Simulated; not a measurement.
# ClLuFO3Bi2, PBE: a self-consistent calculation at fixed positions

Program: an electronic-structure code (development build), plane waves with its own PAW datasets. The cell is a crystal's, with a point defect. It was generated, and needn't be a real material.

## Input

Lengths are in Å, energies in eV and positions fractional. Keys for the starting density, mixing and convergence are left out.

```yaml
crystal:
  lattice:
    - [3.971023, 0.024764, -0.016968]
    - [0.024764, 4.027243, -0.003787]
    - [-0.039305, -0.008771, 9.226763]
  atoms:
    - { symbol: Cl, position: [0.962295, 0.997415, 0.502039] }
    - { symbol: Lu, position: [0.006708, 0.982763, 0.008541] }
    - { symbol: F, position: [0.48423, 0.974217, 0.841669] }
    - { symbol: O, position: [0.999182, 0.502259, 0.840775] }
    - { symbol: O, position: [0.511729, 0.017041, 0.160622] }
    - { symbol: O, position: [0.010702, 0.491163, 0.160719] }
    - { symbol: Bi, position: [0.502724, 0.501893, 0.718273] }
    - { symbol: Bi, position: [0.513377, 0.480971, 0.277487] }
kpoints:
  mp_grid: { grid: [5, 5, 2], shift: [0.0, 0.0, 0.5] }
magnetization:
  spin_polarized: false
scf:
  occupations: { method: fermi_dirac }
  lower_state_search: "off"
hamiltonian:
  pseudopotentials: { kind: paw }
  xc: pbe
basis:
  ecutwfc: 420
```

## Result

- Free energy: -43120.4159 eV per cell, -5390.0520 eV per atom (its zero depends on the PAW datasets)
- Energy extrapolated to zero smearing: -43120.3770 eV per cell
- Valence electrons: 87
- k-points at the start of the run: 25
- Spin: not polarised

Electrons near each atom are the smooth valence density's integral over a sphere (radii in Å: Cl 1.28, Lu 1.40, F 0.96, O 0.95, Bi 1.40). The spheres may overlap, only waves up to 11 Å⁻¹ are summed, and the values aren't ionic charges.

| Atom | Electrons |
|---|---|
| Cl 1 | 6.16 |
| Lu 2 | 22.64 |
| F 3 | 6.73 |
| O 4 | 5.62 |
| O 5 | 5.66 |
| O 6 | 5.65 |
| Bi 7 | 12.67 |
| Bi 8 | 12.70 |

Long-wave Fourier components of the smooth valence density, as its integral over the cell times exp(-iG·r), in electrons:

| h k l | d, Å | Re | Im |
|---|---|---|---|
| 0 0 1 | 9.226 | 25.0 | -0.54 |
| 0 0 2 | 4.613 | -3.90 | -2.00 |
| 0 1 0 | 4.027 | 5.17 | 1.35 |
| 1 0 0 | 3.971 | 3.51 | 0.76 |
| 0 1 -1 | 3.693 | 20.9 | 2.57 |
| 0 1 1 | 3.688 | 15.7 | 1.92 |
| 1 0 -1 | 3.659 | 16.5 | -0.61 |
| 1 0 1 | 3.636 | 18.6 | -3.99 |
| 0 0 3 | 3.075 | 2.83 | -1.84 |
| 0 1 -2 | 3.037 | 36.0 | 3.41 |
| 0 1 2 | 3.031 | 34.0 | 1.86 |
| 1 0 -2 | 3.022 | 35.3 | 1.98 |
| 1 0 2 | 2.997 | 35.5 | -2.83 |
| 1 1 0 | 2.845 | 16.4 | 1.47 |

This state isn't known to be the ground state.
